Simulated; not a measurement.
# Pb2Ag4Sb2, PBE: a self-consistent calculation at fixed positions

Program: an electronic-structure code (development build), plane waves with its own PAW datasets. The cell is a known structure type with other elements put in, then strained and with its atoms displaced. It was generated, and needn't be a real material.

## Input

Lengths are in Å, energies in eV and positions fractional. Keys for the starting density, mixing and convergence are left out.

```yaml
crystal:
  lattice:
    - [4.075879, -0.012728, 0.006963]
    - [-0.012728, 4.055415, 0.046253]
    - [0.019363, 0.128615, 11.244469]
  atoms:
    - { symbol: Pb, position: [0.23133, 0.275246, 0.892218] }
    - { symbol: Pb, position: [0.747097, 0.758088, 0.114721] }
    - { symbol: Ag, position: [0.289708, 0.217943, 0.340974] }
    - { symbol: Ag, position: [0.756494, 0.752051, 0.653156] }
    - { symbol: Sb, position: [0.225001, 0.26511, 0.603349] }
    - { symbol: Sb, position: [0.726258, 0.735444, 0.411713] }
    - { symbol: Ag, position: [0.725044, 0.237162, 0.999921] }
    - { symbol: Ag, position: [0.246243, 0.728194, 0.998805] }
kpoints:
  mp_grid: { grid: [5, 5, 2], shift: [0.0, 0.5, 0.5] }
magnetization:
  spin_polarized: false
scf:
  occupations: { method: fermi_dirac }
  lower_state_search: "off"
hamiltonian:
  pseudopotentials: { kind: paw }
  xc: pbe
basis:
  ecutwfc: 420
```

## Result

- Free energy: -67133.6667 eV per cell, -8391.7083 eV per atom (its zero depends on the PAW datasets)
- Energy extrapolated to zero smearing: -67133.6004 eV per cell
- Valence electrons: 134
- k-points at the start of the run: 25
- Spin: not polarised

Electrons near each atom are the smooth valence density's integral over a sphere (radii in Å: Pb 1.40, Ag 1.40, Sb 1.40). The spheres may overlap, only waves up to 11 Å⁻¹ are summed, and the values aren't ionic charges.

| Atom | Electrons |
|---|---|
| Pb 1 | 12.78 |
| Pb 2 | 12.61 |
| Ag 3 | 17.98 |
| Ag 4 | 18.05 |
| Sb 5 | 13.00 |
| Sb 6 | 13.01 |
| Ag 7 | 18.98 |
| Ag 8 | 19.01 |

Long-wave Fourier components of the smooth valence density, as its integral over the cell times exp(-iG·r), in electrons:

| h k l | d, Å | Re | Im |
|---|---|---|---|
| 0 0 1 | 11.242 | 13.0 | 0.44 |
| 0 0 2 | 5.621 | 33.5 | -1.22 |
| 1 0 0 | 4.076 | -4.05 | 0.34 |
| 0 1 0 | 4.055 | -0.70 | 0.30 |
| 0 1 1 | 3.842 | -2.08 | -5.08 |
| 1 0 1 | 3.836 | 0.33 | 4.53 |
| 1 0 -1 | 3.827 | 0.51 | -7.78 |
| 0 1 -1 | 3.787 | -1.24 | 2.19 |
| 0 0 3 | 3.747 | 52.7 | 1.83 |
| 0 1 2 | 3.325 | 20.2 | 2.41 |
| 1 0 2 | 3.305 | 22.6 | -3.62 |
| 1 0 -2 | 3.294 | -23.9 | 6.73 |
| 0 1 -2 | 3.253 | -25.3 | 1.01 |
| 1 -1 0 | 2.884 | 29.6 | -0.20 |

This state isn't known to be the ground state.
